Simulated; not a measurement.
# Pd4Ca2, r2SCAN: a self-consistent calculation at fixed positions

Program: an electronic-structure code (development build), plane waves with its own PAW datasets. The cell is strained, with displaced atoms. It was generated, and needn't be a real material.

## Input

Lengths are in Å, energies in eV and positions fractional. Keys for the starting density, mixing and convergence are left out.

```yaml
crystal:
  lattice:
    - [-2.241257, 6.437401, 4.959591]
    - [4.205499, -0.03758, -0.070552]
    - [2.166097, 2.031391, -4.844464]
  atoms:
    - { symbol: Pd, position: [0.365184, 0.276088, 0.869173] }
    - { symbol: Pd, position: [0.858722, 0.279055, 0.356804] }
    - { symbol: Pd, position: [0.122164, 0.746232, 0.63203] }
    - { symbol: Pd, position: [0.628613, 0.744924, 0.122826] }
    - { symbol: Ca, position: [0.006033, 0.997862, 0.013713] }
    - { symbol: Ca, position: [0.488705, 0.017013, 0.494477] }
kpoints:
  mp_grid: { grid: [3, 5, 4], shift: [0.0, 0.5, 0.0] }
magnetization:
  spin_polarized: false
scf:
  occupations: { method: fermi_dirac }
  lower_state_search: "off"
hamiltonian:
  pseudopotentials: { kind: paw }
  xc: r2scan
basis:
  ecutwfc: 500
```

## Result

- Free energy: -31586.7604 eV per cell, -5264.4601 eV per atom (its zero depends on the PAW datasets)
- Energy extrapolated to zero smearing: -31586.7055 eV per cell
- Valence electrons: 92
- k-points at the start of the run: 31
- Spin: not polarised

Electrons near each atom are the smooth valence density's integral over a sphere (radii in Å: Pd 1.40, Ca 1.40). The spheres may overlap, only waves up to 11 Å⁻¹ are summed, and the values aren't ionic charges.

| Atom | Electrons |
|---|---|
| Pd 1 | 17.09 |
| Pd 2 | 17.09 |
| Pd 3 | 17.09 |
| Pd 4 | 17.09 |
| Ca 5 | 8.31 |
| Ca 6 | 8.30 |

Long-wave Fourier components of the smooth valence density, as the integral over the cell of the density times exp(-iG·r), in electrons:

| h k l | d, Å | Re | Im |
|---|---|---|---|
| 1 0 0 | 7.833 | -0.02 | -0.04 |
| 0 0 1 | 5.063 | 1.54 | -1.08 |
| 1 0 -1 | 4.835 | -45.8 | 0.06 |
| 2 0 0 | 3.917 | 8.62 | 0.07 |
| 1 -1 -1 | 3.903 | 18.7 | 1.59 |
| 1 0 1 | 3.840 | 17.9 | 0.26 |
| 0 1 0 | 3.809 | 7.57 | -0.21 |
| 1 -1 0 | 3.691 | 0.14 | -2.66 |
| 0 1 1 | 3.683 | -1.25 | 0.11 |
| 2 0 -1 | 3.554 | -1.21 | -1.89 |
| 2 -1 -1 | 3.329 | -1.01 | 0.25 |
| 1 1 0 | 3.210 | -0.09 | 0.48 |
| 2 -1 0 | 3.008 | -34.3 | -6.09 |
| 1 1 1 | 2.957 | -35.0 | -0.49 |

This state isn't known to be the ground state.
